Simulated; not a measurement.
# SnBaAg2Se4, PBE: a self-consistent calculation at fixed positions

Program: an electronic-structure code (development build), plane waves with its own PAW datasets. The cell is a known structure type with other elements put in, then strained and with its atoms displaced. It was generated, and needn't be a real material.

## Input

Lengths are in Å, energies in eV and positions fractional. Keys for the starting density, mixing and convergence are left out.

```yaml
crystal:
  lattice:
    - [-3.495682, 3.831283, 4.367935]
    - [3.579049, -3.649679, 4.279411]
    - [3.45642, 3.611525, -4.208116]
  atoms:
    - { symbol: Sn, position: [0.535657, 0.479176, 0.983989] }
    - { symbol: Ba, position: [0.008733, 0.96807, 0.970713] }
    - { symbol: Ag, position: [0.674226, 0.196858, 0.474009] }
    - { symbol: Ag, position: [0.284507, 0.764072, 0.456863] }
    - { symbol: Se, position: [0.827735, 0.876225, 0.387654] }
    - { symbol: Se, position: [0.466595, 0.460228, 0.621579] }
    - { symbol: Se, position: [0.117784, 0.510886, 0.00309] }
    - { symbol: Se, position: [0.52149, 0.135968, 0.968632] }
kpoints:
  mp_grid: { grid: [3, 3, 4], shift: [0.5, 0.5, 0.0] }
magnetization:
  spin_polarized: false
scf:
  occupations: { method: fermi_dirac, width: 0.0184 }
  lower_state_search: "off"
hamiltonian:
  pseudopotentials: { kind: paw }
  xc: pbe
basis:
  ecutwfc: 420
```

## Result

- Free energy: -49034.6252 eV per cell, -6129.3282 eV per atom (its zero depends on the PAW datasets)
- Energy extrapolated to zero smearing: -49034.6252 eV per cell
- Valence electrons: 126
- k-points at the start of the run: 19
- Spin: not polarised

Electrons near each atom are the smooth valence density's integral over a sphere (radii in Å: Sn 1.40, Ba 1.40, Ag 1.40, Se 1.40). The spheres may overlap, only waves up to 11 Å⁻¹ are summed, and the values aren't ionic charges.

| Atom | Electrons |
|---|---|
| Sn 1 | 12.76 |
| Ba 2 | 7.31 |
| Ag 3 | 18.06 |
| Ag 4 | 18.07 |
| Se 5 | 15.12 |
| Se 6 | 15.36 |
| Se 7 | 15.09 |
| Se 8 | 15.26 |

Long-wave Fourier components of the smooth valence density, as its integral over the cell times exp(-iG·r), in electrons:

| h k l | d, Å | Re | Im |
|---|---|---|---|
| 1 0 0 | 5.759 | -26.5 | 2.61 |
| 0 1 -1 | 5.522 | -27.2 | -0.01 |
| 0 1 0 | 5.510 | -6.20 | -2.53 |
| 1 0 -1 | 5.402 | 0.77 | 2.63 |
| 1 -1 0 | 5.140 | -9.81 | -2.61 |
| 0 0 1 | 5.082 | -7.42 | -1.69 |
| 1 1 -1 | 4.320 | -33.4 | -5.90 |
| 1 -1 1 | 3.719 | 9.74 | 0.26 |
| 1 -1 -1 | 3.517 | -0.93 | -13.6 |
| 1 1 0 | 3.365 | 27.9 | 40.3 |
| 2 0 -1 | 3.331 | 37.2 | -44.0 |
| 0 2 -1 | 3.283 | 32.7 | -29.1 |
| 1 1 -2 | 3.223 | 27.7 | 27.4 |
| 2 -1 0 | 3.115 | 6.93 | 31.4 |

This state isn't known to be the ground state.
